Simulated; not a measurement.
# Sr2Se2O6, r2SCAN: a self-consistent calculation at fixed positions

Program: an electronic-structure code (development build), plane waves with its own PAW datasets. The cell is a slab in vacuum. It was generated, and needn't be a real material.

## Input

Lengths are in Å, energies in eV and positions fractional. Keys for the starting density, mixing and convergence are left out.

```yaml
crystal:
  lattice:
    - [4.411679, 0.0, 0.0]
    - [-2.090112, 6.2157, 0.0]
    - [0.0, 0.0, 21.44311863]
  atoms:
    - { symbol: Sr, position: [0.366098, 0.730884, 0.52965474] }
    - { symbol: Sr, position: [0.678669, 0.307138, 0.39639757] }
    - { symbol: Se, position: [0.071135, 0.188175, 0.53155345] }
    - { symbol: Se, position: [0.920678, 0.841291, 0.407377] }
    - { symbol: O, position: [0.652418, 0.108863, 0.52999469] }
    - { symbol: O, position: [0.326511, 0.905332, 0.4067394] }
    - { symbol: O, position: [0.138315, 0.332987, 0.59615174] }
    - { symbol: O, position: [0.788188, 0.677077, 0.45882221] }
    - { symbol: O, position: [0.805302, 0.694835, 0.60360244] }
    - { symbol: O, position: [0.176335, 0.346709, 0.46439927] }
kpoints:
  mp_grid: { grid: [4, 3, 1], shift: [0.5, 0.5, 0.0] }
magnetization:
  spin_polarized: false
scf:
  occupations: { method: fermi_dirac }
  lower_state_search: "off"
hamiltonian:
  pseudopotentials: { kind: paw }
  xc: r2scan
efield:
  axis: 3
  dipole_correction: true
basis:
  ecutwfc: 500
```

## Result

- Free energy: -21472.8731 eV per cell, -2147.2873 eV per atom (its zero depends on the PAW datasets)
- Energy extrapolated to zero smearing: -21472.6953 eV per cell
- Valence electrons: 88
- k-points at the start of the run: 6
- Spin: not polarised

Electrons near each atom are the smooth valence density's integral over a sphere (radii in Å: Sr 1.40, Se 1.40, O 0.95). The spheres may overlap, only waves up to 11 Å⁻¹ are summed, and the values aren't ionic charges.

| Atom | Electrons |
|---|---|
| Sr 1 | 8.01 |
| Sr 2 | 7.95 |
| Se 3 | 16.67 |
| Se 4 | 16.95 |
| O 5 | 5.71 |
| O 6 | 5.75 |
| O 7 | 5.68 |
| O 8 | 6.02 |
| O 9 | 5.26 |
| O 10 | 5.75 |

Long-wave Fourier components of the smooth valence density, as its integral over the cell times exp(-iG·r), in electrons:

| h k l | d, Å | Re | Im |
|---|---|---|---|
| 0 0 1 | 21.443 | -78.3 | -7.51 |
| 0 0 2 | 10.722 | 53.1 | 11.1 |
| 0 0 3 | 7.148 | -22.4 | -8.98 |
| 0 1 0 | 6.216 | 8.08 | -0.01 |
| 0 1 1 | 5.970 | -1.61 | -3.74 |
| 0 1 -1 | 5.970 | -13.2 | 6.26 |
| 0 1 2 | 5.377 | -5.00 | 2.84 |
| 0 1 -2 | 5.377 | 16.1 | -11.8 |
| 0 0 4 | 5.361 | -3.24 | 2.08 |
| 0 1 3 | 4.690 | 10.5 | 2.94 |
| 0 1 -3 | 4.690 | -16.4 | 13.8 |
| 0 0 5 | 4.289 | 16.8 | 6.87 |
| 1 0 0 | 4.182 | 18.7 | 2.62 |
| 1 -1 0 | 4.133 | 14.6 | 4.24 |

This state isn't known to be the ground state.
